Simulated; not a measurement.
# CuCrS2, LDA: a self-consistent calculation at fixed positions

Program: an electronic-structure code (development build), plane waves with its own PAW datasets. The cell is strained, with displaced atoms. It was generated, and needn't be a real material.

## Input

Lengths are in Å, energies in eV and positions fractional. Keys for the starting density, mixing and convergence are left out.

```yaml
crystal:
  lattice:
    - [1.754397, 3.032643, 0.001621]
    - [-1.743365, 3.026274, -0.00399]
    - [0.00635, -2.022083, 6.266883]
  atoms:
    - { symbol: Cu, position: [0.173443, 0.095586, 0.435095], spin: 1, spin_axis: [1.0, 0.0, 0.0] }
    - { symbol: Cr, position: [0.962488, 0.015578, 0.00458], spin: 3, spin_axis: [1.0, 0.0, 0.0] }
    - { symbol: S, position: [0.305137, 0.371383, 0.820715] }
    - { symbol: S, position: [0.737961, 0.788302, 0.176261] }
kpoints:
  mp_grid: { grid: [6, 6, 3], shift: [0.5, 0.5, 0.5] }
magnetization:
  noncollinear: true
  spin_orbit: false
  spin_spiral: { q: [0.5, 0.0, 0.0] }
scf:
  occupations: { method: fermi_dirac, width: 0.0178 }
hamiltonian:
  pseudopotentials: { kind: paw }
  xc: lda
basis:
  ecutwfc: 420
```

## Result

- Free energy: -11618.0967 eV per cell, -2904.5242 eV per atom (its zero depends on the PAW datasets)
- Energy extrapolated to zero smearing: -11618.0967 eV per cell
- Valence electrons: 45
- k-points at the start of the run: 54
- Spin: spinor wavefunctions

Electrons near each atom are the smooth valence density's integral over a sphere (radii in Å: Cu 1.40, Cr 1.40, S 1.32). The spheres may overlap, only waves up to 11 Å⁻¹ are summed, and the values aren't ionic charges. The spin moments are the program's own, under a smooth weight round each atom that overlaps its neighbours', so an atom can show some of a neighbour's spin and they needn't add up to the total. Each is in the spiral's frame at its atom.

| Atom | Electrons | Spin moment (x, y, z), μB |
|---|---|---|
| Cu 1 | 18.29 | 0.02, -0.01, 0.00 |
| Cr 2 | 14.23 | 1.90, 0.00, 0.00 |
| S 3 | 5.55 | 0.01, -0.01, 0.00 |
| S 4 | 5.67 | 0.07, 0.06, 0.00 |

Long-wave Fourier components of the smooth valence density, as the integral over the cell of the density times exp(-iG·r), in electrons:

| h k l | d, Å | Re | Im |
|---|---|---|---|
| 0 0 1 | 6.266 | 0.66 | -7.30 |
| 0 0 2 | 3.133 | 16.4 | 10.2 |
| 1 0 0 | 2.996 | 14.8 | -10.5 |
| 1 1 -1 | 2.991 | 16.6 | 14.1 |
| 0 1 0 | 2.985 | 20.1 | -8.46 |
| 1 0 -1 | 2.885 | 3.11 | 17.4 |
| 1 1 0 | 2.883 | 3.90 | -10.3 |
| 0 1 -1 | 2.882 | -2.62 | 13.9 |
| 1 0 1 | 2.552 | 0.63 | 9.79 |
| 1 1 -2 | 2.547 | 0.04 | -8.30 |
| 0 1 1 | 2.540 | -2.45 | 0.19 |
| 0 1 -2 | 2.360 | 8.18 | -12.0 |
| 1 0 -2 | 2.358 | 1.29 | -9.47 |
| 1 1 1 | 2.358 | 2.13 | 14.7 |

This state isn't known to be the ground state.
